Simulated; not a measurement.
# CsPbCl3, a composed functional: a self-consistent calculation at fixed positions

Program: an electronic-structure code (development build), plane waves with its own PAW datasets. The cell matches entry 1530110 of the Crystallography Open Database, at 0.985 times its volume per atom.

## Input

Lengths are in Å, energies in eV and positions fractional. Keys for the starting density, mixing and convergence are left out.

```yaml
crystal:
  lattice:
    - [5.577327, 0.0, 0.0]
    - [0.0, 5.577327, 0.0]
    - [0.0, 0.0, 5.577327]
  atoms:
    - { symbol: Cs, position: [0.0, 0.0, 0.0] }
    - { symbol: Pb, position: [0.5, 0.5, 0.5] }
    - { symbol: Cl, position: [0.5, 0.5, 0.0] }
    - { symbol: Cl, position: [0.0, 0.5, 0.5] }
    - { symbol: Cl, position: [0.5, 0.0, 0.5] }
kpoints:
  mp_grid: { grid: [2, 2, 2], shift: [0, 0, 0] }
magnetization:
  spin_polarized: false
scf:
  occupations: { method: fermi_dirac }
hamiltonian:
  pseudopotentials: { kind: paw }
  xc: { exchange: pbesol, correlation: pbesol, exx: { coeff: 0.125 } }
basis:
  ecutwfc: 420
```

## Result

The hybrid ran on the mesh above. Its free energy and density were then corrected to a 3×3×3 mesh, by adding the change that a PBEsol run showed between the two meshes.

- Free energy: -20575.4161 eV per cell, -4115.0832 eV per atom (its zero depends on the PAW datasets)
- Valence electrons: 44
- k-points at the start of the run: 4
- Spin: not polarised

Electrons near each atom are the smooth valence density's integral over a sphere (radii in Å: Cs 1.40, Pb 1.40, Cl 1.28). The spheres may overlap, only waves up to 11 Å⁻¹ are summed, and the values aren't ionic charges.

| Atom | Electrons |
|---|---|
| Cs 1 | 6.67 |
| Pb 2 | 11.87 |
| Cl 3 | 6.20 |
| Cl 4 | 6.20 |
| Cl 5 | 6.20 |

Long-wave Fourier components of the smooth valence density, as its integral over the cell times exp(-iG·r), in electrons:

| h k l | d, Å | Re | Im |
|---|---|---|---|
| 0 0 1 | 5.577 | -10.8 | 0.00 |
| 0 1 0 | 5.577 | -10.8 | 0.00 |
| 1 0 0 | 5.577 | -10.8 | 0.00 |
| 0 1 1 | 3.944 | 9.09 | 0.00 |
| 0 1 -1 | 3.944 | 9.09 | 0.00 |
| 1 0 1 | 3.944 | 9.09 | 0.00 |
| 1 0 -1 | 3.944 | 9.09 | 0.00 |
| 1 1 0 | 3.944 | 9.09 | 0.00 |
| 1 -1 0 | 3.944 | 9.09 | 0.00 |
| 1 1 1 | 3.220 | 7.08 | 0.00 |
| 1 1 -1 | 3.220 | 7.08 | 0.00 |
| 1 -1 1 | 3.220 | 7.08 | 0.00 |
| 1 -1 -1 | 3.220 | 7.08 | 0.00 |
| 0 0 2 | 2.789 | 18.9 | 0.00 |

This state isn't known to be the ground state.
